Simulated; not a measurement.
# Pr2Ti2S2O5, PBE: a self-consistent calculation at fixed positions

Program: an electronic-structure code (development build), plane waves with its own PAW datasets. The cell is strained, with displaced atoms. It was generated, and needn't be a real material.

## Input

Lengths are in Å, energies in eV and positions fractional. Keys for the starting density, mixing and convergence are left out.

```yaml
crystal:
  lattice:
    - [0.038247, 4.057327, 0.084464]
    - [3.982417, 0.038247, -0.021286]
    - [2.073667, 1.796469, -11.502595]
  atoms:
    - { symbol: Pr, position: [0.322892, 0.330021, 0.330072] }
    - { symbol: Pr, position: [0.667576, 0.640834, 0.671885] }
    - { symbol: Ti, position: [0.108531, 0.057844, 0.845425] }
    - { symbol: Ti, position: [0.893496, 0.911395, 0.156554] }
    - { symbol: S, position: [0.219359, 0.173446, 0.591897] }
    - { symbol: S, position: [0.774018, 0.791979, 0.400547] }
    - { symbol: O, position: [0.586612, 0.11855, 0.805469] }
    - { symbol: O, position: [0.084237, 0.630317, 0.808249] }
    - { symbol: O, position: [0.42743, 0.890096, 0.197755] }
    - { symbol: O, position: [0.901072, 0.445814, 0.188374] }
    - { symbol: O, position: [0.953255, 0.970788, 0.009281] }
kpoints:
  mp_grid: { grid: [5, 5, 2], shift: [0.5, 0.5, 0.5] }
magnetization:
  spin_polarized: false
scf:
  occupations: { method: fermi_dirac }
  lower_state_search: "off"
hamiltonian:
  pseudopotentials: { kind: paw }
  xc: pbe
basis:
  ecutwfc: 420
```

## Result

- Free energy: -23526.7384 eV per cell, -2138.7944 eV per atom (its zero depends on the PAW datasets)
- Energy extrapolated to zero smearing: -23526.2390 eV per cell
- Valence electrons: 92
- k-points at the start of the run: 25
- Spin: not polarised

Electrons near each atom are the smooth valence density's integral over a sphere (radii in Å: Pr 1.40, Ti 1.40, S 1.32, O 0.95). The spheres may overlap, only waves up to 11 Å⁻¹ are summed, and the values aren't ionic charges.

| Atom | Electrons |
|---|---|
| Pr 1 | 10.33 |
| Pr 2 | 10.35 |
| Ti 3 | 11.49 |
| Ti 4 | 12.23 |
| S 5 | 5.35 |
| S 6 | 5.38 |
| O 7 | 5.67 |
| O 8 | 5.69 |
| O 9 | 5.68 |
| O 10 | 5.70 |
| O 11 | 5.76 |

Long-wave Fourier components of the smooth valence density, as its integral over the cell times exp(-iG·r), in electrons:

| h k l | d, Å | Re | Im |
|---|---|---|---|
| 0 0 1 | 11.526 | 6.01 | -0.60 |
| 0 0 2 | 5.763 | -26.1 | -0.31 |
| 1 0 0 | 4.022 | 12.0 | 2.09 |
| 1 0 1 | 3.964 | 16.8 | 1.84 |
| 0 1 1 | 3.931 | 15.3 | 3.22 |
| 0 1 0 | 3.916 | 13.9 | 3.83 |
| 0 0 3 | 3.842 | -12.6 | -0.81 |
| 1 0 -1 | 3.651 | 12.1 | 2.17 |
| 0 1 2 | 3.552 | 15.3 | 0.29 |
| 1 0 2 | 3.524 | 18.6 | 0.23 |
| 0 1 -1 | 3.519 | 13.0 | 1.81 |
| 1 0 -2 | 3.111 | -8.64 | 0.95 |
| 0 1 3 | 3.031 | -7.17 | -1.69 |
| 0 1 -2 | 2.997 | -5.79 | -2.22 |

This state isn't known to be the ground state.
